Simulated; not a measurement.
# Te6Cu3LuBa2, a composed functional: a self-consistent calculation at fixed positions

Program: an electronic-structure code (development build), plane waves with its own PAW datasets. The cell is a known structure type with other elements put in, at an estimated volume. It was generated, and needn't be a real material.

## Input

Lengths are in Å, energies in eV and positions fractional. Keys for the starting density, mixing and convergence are left out.

```yaml
crystal:
  lattice:
    - [4.690648, 0.0, 0.0]
    - [0.0, 4.690648, 0.0]
    - [0.0, 0.0, 14.464428]
  atoms:
    - { symbol: Te, position: [0.0, 0.0, 0.1521] }
    - { symbol: Te, position: [0.0, 0.0, 0.8479] }
    - { symbol: Cu, position: [0.0, 0.0, 0.3636] }
    - { symbol: Cu, position: [0.0, 0.0, 0.6364] }
    - { symbol: Lu, position: [0.5, 0.5, 0.5] }
    - { symbol: Ba, position: [0.5, 0.5, 0.1957] }
    - { symbol: Ba, position: [0.5, 0.5, 0.8043] }
    - { symbol: Cu, position: [0.0, 0.0, 0.0] }
    - { symbol: Te, position: [0.0, 0.5, 0.3816] }
    - { symbol: Te, position: [0.5, 0.0, 0.3816] }
    - { symbol: Te, position: [0.0, 0.5, 0.6184] }
    - { symbol: Te, position: [0.5, 0.0, 0.6184] }
kpoints:
  mp_grid: { grid: [4, 4, 2], shift: [0.5, 0.5, 0.0] }
magnetization:
  spin_polarized: false
scf:
  occupations: { method: fermi_dirac }
  lower_state_search: "off"
hamiltonian:
  pseudopotentials: { kind: paw }
  xc: { exchange: r2scan, correlation: pbe }
basis:
  ecutwfc: 500
```

## Result

- Free energy: -88533.4466 eV per cell, -7377.7872 eV per atom (its zero depends on the PAW datasets)
- Energy extrapolated to zero smearing: -88533.3907 eV per cell
- Valence electrons: 198
- k-points at the start of the run: 6
- Spin: not polarised

Electrons near each atom are the smooth valence density's integral over a sphere (radii in Å: Te 1.40, Cu 1.40, Lu 1.40, Ba 1.40). The spheres may overlap, only waves up to 11 Å⁻¹ are summed, and the values aren't ionic charges.

| Atom | Electrons |
|---|---|
| Te 1 | 14.42 |
| Te 2 | 14.42 |
| Cu 3 | 19.21 |
| Cu 4 | 19.21 |
| Lu 5 | 23.15 |
| Ba 6 | 7.39 |
| Ba 7 | 7.39 |
| Cu 8 | 18.95 |
| Te 9 | 14.51 |
| Te 10 | 14.51 |
| Te 11 | 14.51 |
| Te 12 | 14.51 |

Long-wave Fourier components of the smooth valence density, as its integral over the cell times exp(-iG·r), in electrons:

| h k l | d, Å | Re | Im |
|---|---|---|---|
| 0 0 1 | 14.464 | -51.8 | 0.00 |
| 0 0 2 | 7.232 | 18.6 | 0.00 |
| 0 0 3 | 4.822 | 20.3 | 0.00 |
| 0 1 0 | 4.691 | 43.0 | 0.00 |
| 1 0 0 | 4.691 | 43.0 | 0.00 |
| 0 1 1 | 4.462 | 26.0 | 0.00 |
| 0 1 -1 | 4.462 | 26.0 | 0.00 |
| 1 0 1 | 4.462 | 26.0 | 0.00 |
| 1 0 -1 | 4.462 | 26.0 | 0.00 |
| 0 1 2 | 3.935 | -7.90 | 0.00 |
| 0 1 -2 | 3.935 | -7.90 | 0.00 |
| 1 0 2 | 3.935 | -7.90 | 0.00 |
| 1 0 -2 | 3.935 | -7.90 | 0.00 |
| 0 0 4 | 3.616 | -53.6 | 0.00 |

This state isn't known to be the ground state.
